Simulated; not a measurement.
# Ba2Mo2O8, PBE: a self-consistent calculation at fixed positions

Program: an electronic-structure code (development build), plane waves with its own PAW datasets. The cell is a known structure type with other elements put in, then strained and with its atoms displaced. It was generated, and needn't be a real material.

## Input

Lengths are in Å, energies in eV and positions fractional. Keys for the starting density, mixing and convergence are left out.

```yaml
crystal:
  lattice:
    - [0.02975, 5.721174, -0.034591]
    - [5.520042, 0.02975, -0.09566]
    - [2.879541, 2.913302, -6.184457]
  atoms:
    - { symbol: Ba, position: [0.832801, 0.606368, 0.794267] }
    - { symbol: Ba, position: [0.120261, 0.334392, 0.23424] }
    - { symbol: Mo, position: [0.39515, 0.11467, 0.749099] }
    - { symbol: Mo, position: [0.64501, 0.902431, 0.226551] }
    - { symbol: O, position: [0.654283, 0.373853, 0.624664] }
    - { symbol: O, position: [0.874822, 0.740144, 0.054282] }
    - { symbol: O, position: [0.222276, 0.022746, 0.580535] }
    - { symbol: O, position: [0.556061, 0.206807, 0.121883] }
    - { symbol: O, position: [0.307565, 0.676938, 0.359691] }
    - { symbol: O, position: [0.126524, 0.227523, 0.931698] }
    - { symbol: O, position: [0.803258, 0.908334, 0.416047] }
    - { symbol: O, position: [0.410743, 0.795788, 0.930961] }
kpoints:
  mp_grid: { grid: [4, 4, 3], shift: [0.5, 0.0, 0.0] }
magnetization:
  spin_polarized: false
scf:
  occupations: { method: cold, width: 0.013 }
  lower_state_search: "off"
hamiltonian:
  pseudopotentials: { kind: paw }
  xc: pbe
basis:
  ecutwfc: 420
```

## Result

- Free energy: -26357.2542 eV per cell, -2196.4379 eV per atom (its zero depends on the PAW datasets)
- Energy extrapolated to zero smearing: -26357.2542 eV per cell
- Valence electrons: 96
- k-points at the start of the run: 24
- Spin: not polarised

Electrons near each atom are the smooth valence density's integral over a sphere (radii in Å: Ba 1.40, Mo 1.40, O 0.95). The spheres may overlap, only waves up to 11 Å⁻¹ are summed, and the values aren't ionic charges.

| Atom | Electrons |
|---|---|
| Ba 1 | 7.49 |
| Ba 2 | 7.45 |
| Mo 3 | 13.76 |
| Mo 4 | 13.46 |
| O 5 | 5.76 |
| O 6 | 5.64 |
| O 7 | 5.53 |
| O 8 | 5.85 |
| O 9 | 5.54 |
| O 10 | 5.65 |
| O 11 | 5.61 |
| O 12 | 5.75 |

Long-wave Fourier components of the smooth valence density, as its integral over the cell times exp(-iG·r), in electrons:

| h k l | d, Å | Re | Im |
|---|---|---|---|
| 0 0 1 | 6.116 | 6.56 | -1.72 |
| 1 0 1 | 5.206 | 9.42 | -1.21 |
| 1 0 0 | 5.158 | -11.4 | 1.10 |
| 0 1 1 | 5.095 | 8.25 | -2.28 |
| 0 1 0 | 4.966 | 15.7 | 0.92 |
| 1 1 1 | 3.992 | 3.17 | -0.67 |
| 1 -1 0 | 3.951 | 1.70 | -4.58 |
| 1 1 2 | 3.395 | 23.1 | -2.90 |
| 1 -1 -1 | 3.344 | -28.0 | 2.16 |
| 1 0 2 | 3.339 | 18.3 | 3.49 |
| 0 1 2 | 3.334 | -14.4 | 3.61 |
| 1 0 -1 | 3.302 | -7.89 | 2.81 |
| 1 -1 1 | 3.294 | 26.8 | 2.43 |
| 1 1 0 | 3.293 | -20.0 | -0.81 |

This state isn't known to be the ground state.
